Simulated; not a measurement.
# V2O2, r2SCAN: a self-consistent calculation at fixed positions

Program: an electronic-structure code (development build), plane waves with its own PAW datasets. The cell is a known structure type with other elements put in, at an estimated volume. It was generated, and needn't be a real material.

## Input

Lengths are in Å, energies in eV and positions fractional. Keys for the starting density, mixing and convergence are left out.

```yaml
crystal:
  lattice:
    - [4.32030504, 2.16015252, 2.16015252]
    - [2.16015252, 4.32030504, 2.16015252]
    - [2.16015252, 2.16015252, 4.32030504]
  atoms:
    - { symbol: V, position: [0.0, 0.0, 0.0], spin: 3.0 }
    - { symbol: V, position: [0.5, 0.5, 0.5], spin: 3.0 }
    - { symbol: O, position: [0.25, 0.25, 0.25] }
    - { symbol: O, position: [0.75, 0.75, 0.75] }
kpoints:
  mp_grid: { grid: [7, 7, 7], shift: [0.5, 0.5, 0.5] }
magnetization:
  spin_polarized: true
scf:
  occupations: { method: fermi_dirac }
hamiltonian:
  pseudopotentials: { kind: paw }
  xc: r2scan
basis:
  ecutwfc: 500
```

## Result

- Free energy: -6974.7524 eV per cell, -1743.6881 eV per atom (its zero depends on the PAW datasets)
- Energy extrapolated to zero smearing: -6974.7522 eV per cell
- Valence electrons: 38
- k-points at the start of the run: 172 (the crystal's symmetry wasn't imposed)
- Spin: collinear
- Total spin moment of the cell: about 0.0 μB

Electrons near each atom are the smooth valence density's integral over a sphere (radii in Å: V 1.40, O 0.95). The spheres may overlap, only waves up to 11 Å⁻¹ are summed, and the values aren't ionic charges. The spin moments are the program's own, from other spheres that don't overlap.

| Atom | Electrons | Spin moment, μB |
|---|---|---|
| V 1 | 12.37 | -2.18 |
| V 2 | 12.37 | 2.18 |
| O 3 | 5.79 | 0.00 |
| O 4 | 5.79 | 0.00 |

Long-wave Fourier components of the smooth valence density, as its integral over the cell times exp(-iG·r), in electrons:

| h k l | d, Å | Re | Im |
|---|---|---|---|
| 2 2 2 | 2.494 | 6.80 | 0.00 |
| 0 1 1 | 2.494 | 6.77 | 0.00 |
| 1 0 1 | 2.494 | 6.77 | 0.00 |
| 1 1 0 | 2.494 | 6.77 | 0.00 |
| 1 1 2 | 2.160 | 19.4 | 0.00 |
| 1 2 1 | 2.160 | 19.4 | 0.00 |
| 2 1 1 | 2.160 | 19.4 | 0.00 |
| 0 1 -1 | 1.528 | 11.6 | 0.00 |
| 1 0 -1 | 1.528 | 11.6 | 0.00 |
| 1 -1 0 | 1.528 | 11.6 | 0.00 |
| 2 3 3 | 1.528 | 11.7 | 0.00 |
| 3 2 3 | 1.528 | 11.7 | 0.00 |
| 3 3 2 | 1.528 | 11.7 | 0.00 |
| 3 3 4 | 1.303 | 3.12 | 0.00 |

This state isn't known to be the ground state.
